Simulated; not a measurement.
# Er2Ge2Pt2, PBE: a self-consistent calculation at fixed positions

Program: an electronic-structure code (development build), plane waves with its own PAW datasets. The cell is a known structure type with other elements put in, then strained and with its atoms displaced. It was generated, and needn't be a real material.

## Input

Lengths are in Å, energies in eV and positions fractional. Keys for the starting density, mixing and convergence are left out.

```yaml
crystal:
  lattice:
    - [-2.191374, 3.625801, 3.780725]
    - [4.377079, -0.005586, 0.002077]
    - [2.182098, 3.61417, -3.774944]
  atoms:
    - { symbol: Er, position: [0.220061, 0.715884, 0.793051] }
    - { symbol: Er, position: [0.624871, 0.623826, 0.358855] }
    - { symbol: Ge, position: [0.615888, 0.329191, 0.949273] }
    - { symbol: Ge, position: [0.054983, 0.338494, 0.372985] }
    - { symbol: Pt, position: [0.187391, 0.972051, 0.216921] }
    - { symbol: Pt, position: [0.792605, 0.025528, 0.796478] }
kpoints:
  mp_grid: { grid: [4, 5, 4], shift: [0.5, 0.5, 0.5] }
magnetization:
  spin_polarized: true
scf:
  occupations: { method: fermi_dirac, width: 0.1086 }
hamiltonian:
  pseudopotentials: { kind: paw }
  xc: pbe
basis:
  ecutwfc: 420
```

## Result

- Free energy: -57816.6014 eV per cell, -9636.1002 eV per atom (its zero depends on the PAW datasets)
- Energy extrapolated to zero smearing: -57816.4361 eV per cell
- Valence electrons: 108
- k-points at the start of the run: 40
- Spin: collinear
- Total spin moment of the cell: about 5.2 μB

Electrons near each atom are the smooth valence density's integral over a sphere (radii in Å: Er 1.40, Ge 1.40, Pt 1.40). The spheres may overlap, only waves up to 11 Å⁻¹ are summed, and the values aren't ionic charges. The spin moments are the program's own, from other spheres that don't overlap.

| Atom | Electrons | Spin moment, μB |
|---|---|---|
| Er 1 | 19.96 | 2.58 |
| Er 2 | 19.94 | 2.58 |
| Ge 3 | 13.15 | 0.00 |
| Ge 4 | 13.22 | 0.00 |
| Pt 5 | 17.12 | 0.01 |
| Pt 6 | 17.09 | 0.01 |

Long-wave Fourier components of the smooth valence density, as its integral over the cell times exp(-iG·r), in electrons:

| h k l | d, Å | Re | Im |
|---|---|---|---|
| 1 0 0 | 5.232 | 2.45 | -0.53 |
| 0 0 1 | 5.224 | 3.73 | -1.71 |
| 0 1 0 | 3.789 | -0.49 | 9.10 |
| 1 -1 -1 | 3.786 | -0.17 | 13.1 |
| 1 0 -1 | 3.779 | -0.60 | -1.67 |
| 1 -1 0 | 3.750 | -0.61 | 0.59 |
| 0 1 1 | 3.741 | 5.89 | 2.20 |
| 1 0 1 | 3.620 | -8.45 | -0.54 |
| 2 -1 -1 | 2.662 | 16.5 | -9.62 |
| 0 1 -1 | 2.662 | 14.2 | -11.2 |
| 1 1 0 | 2.661 | 22.9 | -9.95 |
| 1 -1 -2 | 2.657 | 17.0 | -9.71 |
| 2 -1 0 | 2.620 | -19.4 | 34.3 |
| 1 -1 1 | 2.619 | -21.1 | -36.5 |

This state isn't known to be the ground state. An open f shell has many self-consistent states, and a run often ends in a higher one.
